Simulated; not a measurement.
# Dy4Pt6Si4, r2SCAN: a self-consistent calculation at fixed positions

Program: an electronic-structure code (development build), plane waves with its own PAW datasets. The cell is a known structure type with other elements put in, at an estimated volume. It was generated, and needn't be a real material.

## Input

Lengths are in Å, energies in eV and positions fractional. Keys for the starting density, mixing and convergence are left out.

```yaml
crystal:
  lattice:
    - [6.69620747, 0.0, 0.0]
    - [0.0, 9.15528837, 0.0]
    - [0.0, 0.0, 4.25305434]
  atoms:
    - { symbol: Dy, position: [0.391, 0.16984, 0.0] }
    - { symbol: Dy, position: [0.609, 0.83016, 0.0] }
    - { symbol: Dy, position: [0.891, 0.33016, 0.0] }
    - { symbol: Dy, position: [0.109, 0.66984, 0.0] }
    - { symbol: Pt, position: [0.19141, 0.41333, 0.5] }
    - { symbol: Pt, position: [0.80859, 0.58667, 0.5] }
    - { symbol: Pt, position: [0.69141, 0.08667, 0.5] }
    - { symbol: Pt, position: [0.30859, 0.91333, 0.5] }
    - { symbol: Pt, position: [0.0, 0.0, 0.0] }
    - { symbol: Pt, position: [0.5, 0.5, 0.0] }
    - { symbol: Si, position: [0.0753, 0.1501, 0.5] }
    - { symbol: Si, position: [0.9247, 0.8499, 0.5] }
    - { symbol: Si, position: [0.5753, 0.3499, 0.5] }
    - { symbol: Si, position: [0.4247, 0.6501, 0.5] }
kpoints:
  mp_grid: { grid: [3, 2, 4], shift: [0.0, 0.5, 0.5] }
magnetization:
  spin_polarized: false
scf:
  occupations: { method: fermi_dirac, width: 0.0364 }
  lower_state_search: standard
hamiltonian:
  pseudopotentials: { kind: paw }
  xc: r2scan
basis:
  ecutwfc: 500
```

## Result

- Free energy: -120246.5384 eV per cell, -8589.0385 eV per atom (its zero depends on the PAW datasets)
- Energy extrapolated to zero smearing: -120246.3691 eV per cell
- Valence electrons: 204
- k-points at the start of the run: 4
- Spin: not polarised

Electrons near each atom are the smooth valence density's integral over a sphere (radii in Å: Dy 1.40, Pt 1.40, Si 1.40). The spheres may overlap, only waves up to 11 Å⁻¹ are summed, and the values aren't ionic charges.

| Atom | Electrons |
|---|---|
| Dy 1 | 17.86 |
| Dy 2 | 17.86 |
| Dy 3 | 17.86 |
| Dy 4 | 17.86 |
| Pt 5 | 17.02 |
| Pt 6 | 17.02 |
| Pt 7 | 17.02 |
| Pt 8 | 17.02 |
| Pt 9 | 17.10 |
| Pt 10 | 17.10 |
| Si 11 | 3.54 |
| Si 12 | 3.54 |
| Si 13 | 3.54 |
| Si 14 | 3.54 |

Long-wave Fourier components of the smooth valence density, as its integral over the cell times exp(-iG·r), in electrons:

| h k l | d, Å | Re | Im |
|---|---|---|---|
| 1 1 0 | 5.405 | -7.88 | 0.00 |
| 1 -1 0 | 5.405 | -7.88 | 0.00 |
| 0 2 0 | 4.578 | 18.5 | 0.00 |
| 0 0 1 | 4.253 | 25.3 | 0.00 |
| 1 2 0 | 3.779 | 8.85 | 0.00 |
| 1 -2 0 | 3.779 | -8.85 | 0.00 |
| 2 0 0 | 3.348 | 2.65 | 0.00 |
| 1 1 1 | 3.342 | 15.7 | 0.00 |
| 1 1 -1 | 3.342 | 15.7 | 0.00 |
| 1 -1 1 | 3.342 | 15.7 | 0.00 |
| 1 -1 -1 | 3.342 | 15.7 | 0.00 |
| 2 1 0 | 3.144 | 25.6 | 0.00 |
| 2 -1 0 | 3.144 | -25.6 | 0.00 |
| 0 2 1 | 3.116 | -24.4 | 0.00 |

This state isn't known to be the ground state.
